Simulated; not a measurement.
# NdTl2O4Cl, PBE: a self-consistent calculation at fixed positions

Program: an electronic-structure code (development build), plane waves with its own PAW datasets. The cell is a known structure type with other elements put in, then strained and with its atoms displaced. It was generated, and needn't be a real material.

## Input

Lengths are in Å, energies in eV and positions fractional. Keys for the starting density, mixing and convergence are left out.

```yaml
crystal:
  lattice:
    - [3.817142, 0.008162, 0.026055]
    - [0.008162, 3.783723, -0.014348]
    - [0.061159, -0.033679, 8.867145]
  atoms:
    - { symbol: Nd, position: [0.025433, 0.993475, 0.995825], spin: 3.0 }
    - { symbol: Tl, position: [0.50303, 0.496657, 0.733248] }
    - { symbol: Tl, position: [0.503692, 0.506415, 0.273665] }
    - { symbol: O, position: [0.494158, 0.003731, 0.833182] }
    - { symbol: O, position: [0.979044, 0.522945, 0.840728] }
    - { symbol: O, position: [0.490473, 0.999669, 0.157326] }
    - { symbol: O, position: [0.00273, 0.467646, 0.158957] }
    - { symbol: Cl, position: [0.018818, 0.989932, 0.507207] }
kpoints:
  mp_grid: { grid: [5, 5, 2], shift: [0.5, 0.0, 0.0] }
magnetization:
  spin_polarized: true
scf:
  occupations: { method: gaussian, width: 0.0165 }
hamiltonian:
  pseudopotentials: { kind: paw }
  xc: pbe
basis:
  ecutwfc: 420
```

## Result

- Free energy: -33568.2460 eV per cell, -4196.0307 eV per atom (its zero depends on the PAW datasets)
- Energy extrapolated to zero smearing: -33568.2455 eV per cell
- Valence electrons: 71
- k-points at the start of the run: 26
- Spin: collinear
- Total spin moment of the cell: about 2.8 μB

Electrons near each atom are the smooth valence density's integral over a sphere (radii in Å: Nd 1.40, Tl 1.40, O 0.95, Cl 1.28). The spheres may overlap, only waves up to 11 Å⁻¹ are summed, and the values aren't ionic charges. The spin moments are the program's own, from other spheres that don't overlap.

| Atom | Electrons | Spin moment, μB |
|---|---|---|
| Nd 1 | 11.69 | 2.56 |
| Tl 2 | 11.49 | 0.01 |
| Tl 3 | 11.36 | 0.01 |
| O 4 | 5.73 | -0.03 |
| O 5 | 5.73 | -0.04 |
| O 6 | 5.69 | -0.03 |
| O 7 | 5.68 | -0.03 |
| Cl 8 | 6.11 | 0.03 |

Long-wave Fourier components of the smooth valence density, as its integral over the cell times exp(-iG·r), in electrons:

| h k l | d, Å | Re | Im |
|---|---|---|---|
| 0 0 1 | 8.866 | 15.5 | 0.86 |
| 0 0 2 | 4.433 | -12.8 | 0.51 |
| 1 0 0 | 3.817 | -3.91 | -1.45 |
| 0 1 0 | 3.784 | -3.62 | 0.40 |
| 1 0 1 | 3.523 | 5.10 | -0.54 |
| 0 1 -1 | 3.490 | 6.38 | -0.64 |
| 1 0 -1 | 3.488 | 6.28 | -0.89 |
| 0 1 1 | 3.470 | 4.62 | 0.27 |
| 0 0 3 | 2.955 | -9.71 | -0.19 |
| 1 0 2 | 2.912 | 22.1 | -2.01 |
| 0 1 -2 | 2.889 | 23.4 | 1.31 |
| 1 0 -2 | 2.873 | 23.1 | -1.31 |
| 0 1 2 | 2.867 | 20.4 | -0.31 |
| 1 1 0 | 2.693 | 4.03 | -2.25 |

This state isn't known to be the ground state. An open f shell has many self-consistent states, and a run often ends in a higher one.
